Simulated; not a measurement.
# CsH6Bi, a composed functional: a self-consistent calculation at fixed positions

Program: an electronic-structure code (development build), plane waves with its own PAW datasets. The cell is a known structure type with other elements put in, at an estimated volume. It was generated, and needn't be a real material.

## Input

Lengths are in Å, energies in eV and positions fractional. Keys for the starting density, mixing and convergence are left out.

```yaml
crystal:
  lattice:
    - [3.714101, 2.144334, 2.583478]
    - [-3.714101, 2.144334, 2.583478]
    - [0.0, -4.288677, 2.583478]
  atoms:
    - { symbol: Cs, position: [0.5, 0.5, 0.5] }
    - { symbol: H, position: [0.716, 0.789, 0.103] }
    - { symbol: H, position: [0.103, 0.716, 0.789] }
    - { symbol: H, position: [0.789, 0.103, 0.716] }
    - { symbol: H, position: [0.284, 0.211, 0.897] }
    - { symbol: H, position: [0.897, 0.284, 0.211] }
    - { symbol: H, position: [0.211, 0.897, 0.284] }
    - { symbol: Bi, position: [0.0, 0.0, 0.0] }
kpoints:
  mp_grid: { grid: [2, 2, 2], shift: [0, 0, 0] }
magnetization:
  spin_polarized: false
scf:
  occupations: { method: methfessel_paxton, width: 0.1077 }
hamiltonian:
  pseudopotentials: { kind: paw }
  xc: { preset: r2scan0, exx: 0.36 }
basis:
  ecutwfc: 500
```

## Result

The hybrid ran on the mesh above. Its free energy and density were then corrected to a 4×4×4 mesh, by adding the change that an r2SCAN run showed between the two meshes.

- Free energy: -18185.8346 eV per cell, -2273.2293 eV per atom (its zero depends on the PAW datasets)
- Valence electrons: 30
- k-points at the start of the run: 4
- Spin: not polarised

Electrons near each atom are the smooth valence density's integral over a sphere (radii in Å: Cs 1.40, H 0.66, Bi 1.40). The spheres may overlap, only waves up to 11 Å⁻¹ are summed, and the values aren't ionic charges.

| Atom | Electrons |
|---|---|
| Cs 1 | 6.69 |
| H 2 | 0.67 |
| H 3 | 0.67 |
| H 4 | 0.67 |
| H 5 | 0.67 |
| H 6 | 0.67 |
| H 7 | 0.67 |
| Bi 8 | 13.09 |

Long-wave Fourier components of the smooth valence density, as its integral over the cell times exp(-iG·r), in electrons:

| h k l | d, Å | Re | Im |
|---|---|---|---|
| 0 0 1 | 4.950 | 7.16 | 0.00 |
| 0 1 0 | 4.950 | 7.16 | 0.00 |
| 1 0 0 | 4.950 | 7.16 | 0.00 |
| 0 1 -1 | 3.714 | 13.3 | 0.00 |
| 1 0 -1 | 3.714 | 13.3 | 0.00 |
| 1 -1 0 | 3.714 | 13.3 | 0.00 |
| 0 1 1 | 3.320 | 12.5 | 0.00 |
| 1 0 1 | 3.320 | 12.5 | 0.00 |
| 1 1 0 | 3.320 | 12.5 | 0.00 |
| 1 1 -1 | 2.971 | 5.74 | 0.00 |
| 1 -1 1 | 2.971 | 5.74 | 0.00 |
| 1 -1 -1 | 2.971 | 5.74 | 0.00 |
| 1 1 1 | 2.583 | 1.44 | 0.00 |
| 0 0 2 | 2.475 | 6.12 | 0.00 |

This state isn't known to be the ground state.
